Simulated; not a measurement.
# Cd2N4Se8, LDA: a self-consistent calculation at fixed positions

Program: an electronic-structure code (development build), plane waves with its own PAW datasets. The cell is a known structure type with other elements put in, at an estimated volume. It was generated, and needn't be a real material.

## Input

Lengths are in Å, energies in eV and positions fractional. Keys for the starting density, mixing and convergence are left out.

```yaml
crystal:
  lattice:
    - [0.0, 5.301252, 5.301252]
    - [5.301252, 0.0, 5.301252]
    - [5.301252, 5.301252, 0.0]
  atoms:
    - { symbol: Cd, position: [0.0, 0.0, 0.0] }
    - { symbol: Cd, position: [0.25, 0.25, 0.25] }
    - { symbol: "N", position: [0.625, 0.625, 0.625] }
    - { symbol: "N", position: [0.125, 0.625, 0.625] }
    - { symbol: "N", position: [0.625, 0.625, 0.125] }
    - { symbol: "N", position: [0.625, 0.125, 0.625] }
    - { symbol: Se, position: [0.3894, 0.3894, 0.3894] }
    - { symbol: Se, position: [0.4182, 0.8606, 0.8606] }
    - { symbol: Se, position: [0.3894, 0.3894, 0.8318] }
    - { symbol: Se, position: [0.8606, 0.4182, 0.8606] }
    - { symbol: Se, position: [0.8318, 0.3894, 0.3894] }
    - { symbol: Se, position: [0.8606, 0.8606, 0.8606] }
    - { symbol: Se, position: [0.3894, 0.8318, 0.3894] }
    - { symbol: Se, position: [0.8606, 0.8606, 0.4182] }
kpoints:
  mp_grid: { grid: [3, 3, 3], shift: [0.0, 0.0, 0.0] }
magnetization:
  spin_polarized: false
scf:
  occupations: { method: methfessel_paxton, width: 0.0163 }
  lower_state_search: "off"
hamiltonian:
  pseudopotentials: { kind: paw }
  xc: lda
basis:
  ecutwfc: 420
```

## Result

- Free energy: -60779.4698 eV per cell, -4341.3907 eV per atom (its zero depends on the PAW datasets)
- Energy extrapolated to zero smearing: -60779.4693 eV per cell
- Valence electrons: 188
- k-points at the start of the run: 4
- Spin: not polarised

Electrons near each atom are the smooth valence density's integral over a sphere (radii in Å: Cd 1.40, N 1.02, Se 1.40). The spheres may overlap, only waves up to 11 Å⁻¹ are summed, and the values aren't ionic charges.

| Atom | Electrons |
|---|---|
| Cd 1 | 18.89 |
| Cd 2 | 18.89 |
| N 3 | 4.20 |
| N 4 | 4.20 |
| N 5 | 4.20 |
| N 6 | 4.20 |
| Se 7 | 14.72 |
| Se 8 | 14.72 |
| Se 9 | 14.72 |
| Se 10 | 14.72 |
| Se 11 | 14.72 |
| Se 12 | 14.72 |
| Se 13 | 14.72 |
| Se 14 | 14.72 |

Long-wave Fourier components of the smooth valence density, as its integral over the cell times exp(-iG·r), in electrons:

| h k l | d, Å | Re | Im |
|---|---|---|---|
| 0 0 1 | 6.121 | 0.59 | -0.59 |
| 0 1 0 | 6.121 | 0.59 | -0.59 |
| 1 0 0 | 6.121 | 0.59 | -0.59 |
| 1 1 1 | 6.121 | 0.59 | 0.59 |
| 0 1 -1 | 3.749 | 33.6 | 0.00 |
| 1 0 -1 | 3.749 | 33.6 | 0.00 |
| 1 1 2 | 3.749 | 33.6 | 0.00 |
| 1 2 1 | 3.749 | 33.6 | 0.00 |
| 1 -1 0 | 3.749 | 33.6 | 0.00 |
| 2 1 1 | 3.749 | 33.6 | 0.00 |
| 0 1 2 | 3.197 | 15.8 | 15.8 |
| 0 2 1 | 3.197 | 15.8 | 15.8 |
| 1 0 2 | 3.197 | 15.8 | 15.8 |
| 1 1 -1 | 3.197 | 15.8 | -15.8 |

This state isn't known to be the ground state.
